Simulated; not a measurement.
# F6VZr, PBE +U with spin-orbit coupling: a self-consistent calculation at fixed positions

Program: an electronic-structure code (development build), plane waves with its own PAW datasets. The cell is a known structure type with other elements put in, then strained and with its atoms displaced. It was generated, and needn't be a real material.

## Input

Lengths are in Å, energies in eV and positions fractional. Keys for the starting density, mixing and convergence are left out.

```yaml
crystal:
  lattice:
    - [-0.027351, 3.987357, 4.018283]
    - [3.987655, 0.037296, 3.953636]
    - [4.041221, 3.976276, -0.01627]
  atoms:
    - { symbol: F, position: [0.232833, 0.246807, 0.743588] }
    - { symbol: F, position: [0.795829, 0.752175, 0.238039] }
    - { symbol: F, position: [0.785261, 0.263739, 0.201873] }
    - { symbol: F, position: [0.250659, 0.803765, 0.757841] }
    - { symbol: F, position: [0.235856, 0.72336, 0.301685] }
    - { symbol: F, position: [0.799996, 0.196155, 0.780616] }
    - { symbol: V, position: [0.548941, 0.498218, 0.482042], spin: 2, spin_axis: [0.71281, 0.70135, -0.00287] }
    - { symbol: Zr, position: [0.00594, 0.999942, 0.024865] }
kpoints:
  mp_grid: { grid: [4, 4, 4], shift: [0.5, 0.0, 0.0] }
magnetization:
  noncollinear: true
  spin_orbit: true
scf:
  occupations: { method: gaussian, width: 0.1109 }
hamiltonian:
  pseudopotentials: { kind: paw_fr }
  xc: pbe
  hubbard:
    projectors: all-electron-ortho-atomic
    sites: [{ species: V, l: d, u_eff: 6.24 }]
basis:
  ecutwfc: 420
```

## Result

- Free energy: -11952.7038 eV per cell, -1494.0880 eV per atom (its zero depends on the PAW datasets)
- Energy extrapolated to zero smearing: -11952.7038 eV per cell
- Valence electrons: 67
- k-points at the start of the run: 64
- Spin: spinor wavefunctions
- Total spin moment of the cell: about (2.1, 2.1, 0.0) μB

Electrons near each atom are the smooth valence density's integral over a sphere (radii in Å: F 0.96, V 1.40, Zr 1.40). The spheres may overlap, only waves up to 11 Å⁻¹ are summed, and the values aren't ionic charges. The spin moments are the program's own, under a smooth weight round each atom that overlaps its neighbours', so an atom can show some of a neighbour's spin and they needn't add up to the total.

| Atom | Electrons | Spin moment (x, y, z), μB |
|---|---|---|
| F 1 | 6.80 | 0.03, 0.03, 0.00 |
| F 2 | 6.87 | 0.10, 0.10, 0.00 |
| F 3 | 6.88 | 0.07, 0.07, 0.00 |
| F 4 | 6.81 | 0.03, 0.03, 0.00 |
| F 5 | 6.79 | 0.09, 0.09, 0.00 |
| F 6 | 6.87 | 0.05, 0.05, 0.00 |
| V 7 | 11.99 | 1.75, 1.73, -0.01 |
| Zr 8 | 12.02 | 0.01, 0.01, 0.00 |

Eigenvalues of the Hubbard occupation matrices (spin and orbital together):

- V 7 3d: 0.02 0.02 0.02 0.07 0.08 0.08 0.09 0.99 1.00 1.00

Long-wave Fourier components of the smooth valence density, as its integral over the cell times exp(-iG·r), in electrons:

| h k l | d, Å | Re | Im |
|---|---|---|---|
| 1 0 0 | 4.652 | 4.97 | 1.99 |
| 0 0 1 | 4.635 | -0.39 | -1.85 |
| 1 1 1 | 4.611 | 3.62 | -0.38 |
| 0 1 0 | 4.553 | 0.85 | -0.12 |
| 0 1 1 | 4.027 | 30.0 | 1.74 |
| 1 1 0 | 3.993 | 28.6 | -4.29 |
| 1 0 1 | 3.963 | 29.9 | 0.95 |
| 1 0 -1 | 2.865 | 2.77 | 2.85 |
| 1 1 2 | 2.834 | 3.83 | 2.50 |
| 2 1 1 | 2.830 | 2.71 | -4.79 |
| 1 -1 0 | 2.815 | 3.65 | -1.07 |
| 1 2 1 | 2.807 | 4.12 | 3.30 |
| 0 1 -1 | 2.796 | 3.40 | -8.10 |
| 0 1 2 | 2.438 | -8.87 | -2.77 |

This state isn't known to be the ground state.
